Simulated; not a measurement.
# TlLa, PBEsol: a self-consistent calculation at fixed positions

Program: an electronic-structure code (development build), plane waves with its own PAW datasets. The cell is a crystal's, with a point defect. It was generated, and needn't be a real material.

## Input

Lengths are in Å, energies in eV and positions fractional. Keys for the starting density, mixing and convergence are left out.

```yaml
crystal:
  lattice:
    - [3.937688, -0.008815, 0.027523]
    - [-0.008815, 3.792131, -0.057725]
    - [0.027523, -0.057725, 3.978116]
  atoms:
    - { symbol: Tl, position: [0.037872, 0.912001, 0.978574] }
    - { symbol: La, position: [0.527031, 0.529224, 0.502013] }
kpoints:
  mp_grid: { grid: [5, 5, 5], shift: [0.0, 0.0, 0.5] }
magnetization:
  spin_polarized: false
scf:
  occupations: { method: fermi_dirac }
  lower_state_search: "off"
hamiltonian:
  pseudopotentials: { kind: paw }
  xc: pbesol
basis:
  ecutwfc: 420
```

## Result

- Free energy: -17457.6355 eV per cell, -8728.8177 eV per atom (its zero depends on the PAW datasets)
- Energy extrapolated to zero smearing: -17457.6120 eV per cell
- Valence electrons: 24
- k-points at the start of the run: 63
- Spin: not polarised

Electrons near each atom are the smooth valence density's integral over a sphere (radii in Å: Tl 1.40, La 1.40). The spheres may overlap, only waves up to 11 Å⁻¹ are summed, and the values aren't ionic charges.

| Atom | Electrons |
|---|---|
| Tl 1 | 11.44 |
| La 2 | 8.26 |

Long-wave Fourier components of the smooth valence density, as its integral over the cell times exp(-iG·r), in electrons:

| h k l | d, Å | Re | Im |
|---|---|---|---|
| 0 0 1 | 3.977 | 2.93 | 1.29 |
| 1 0 0 | 3.937 | 2.84 | -1.10 |
| 0 1 0 | 3.791 | 1.86 | 5.58 |
| 1 0 1 | 2.817 | 9.80 | -1.29 |
| 0 1 -1 | 2.785 | 9.16 | 1.98 |
| 1 0 -1 | 2.779 | 9.21 | -2.83 |
| 1 -1 0 | 2.737 | 7.66 | -4.35 |
| 1 1 0 | 2.725 | 8.93 | 0.76 |
| 0 1 1 | 2.704 | 7.87 | 3.23 |
| 1 -1 1 | 2.288 | 1.47 | -2.88 |
| 1 1 -1 | 2.260 | 2.48 | 1.56 |
| 1 1 1 | 2.236 | 2.09 | 2.74 |
| 1 -1 -1 | 2.222 | 0.59 | -3.64 |
| 0 0 2 | 1.988 | 4.99 | 0.95 |

This state isn't known to be the ground state.
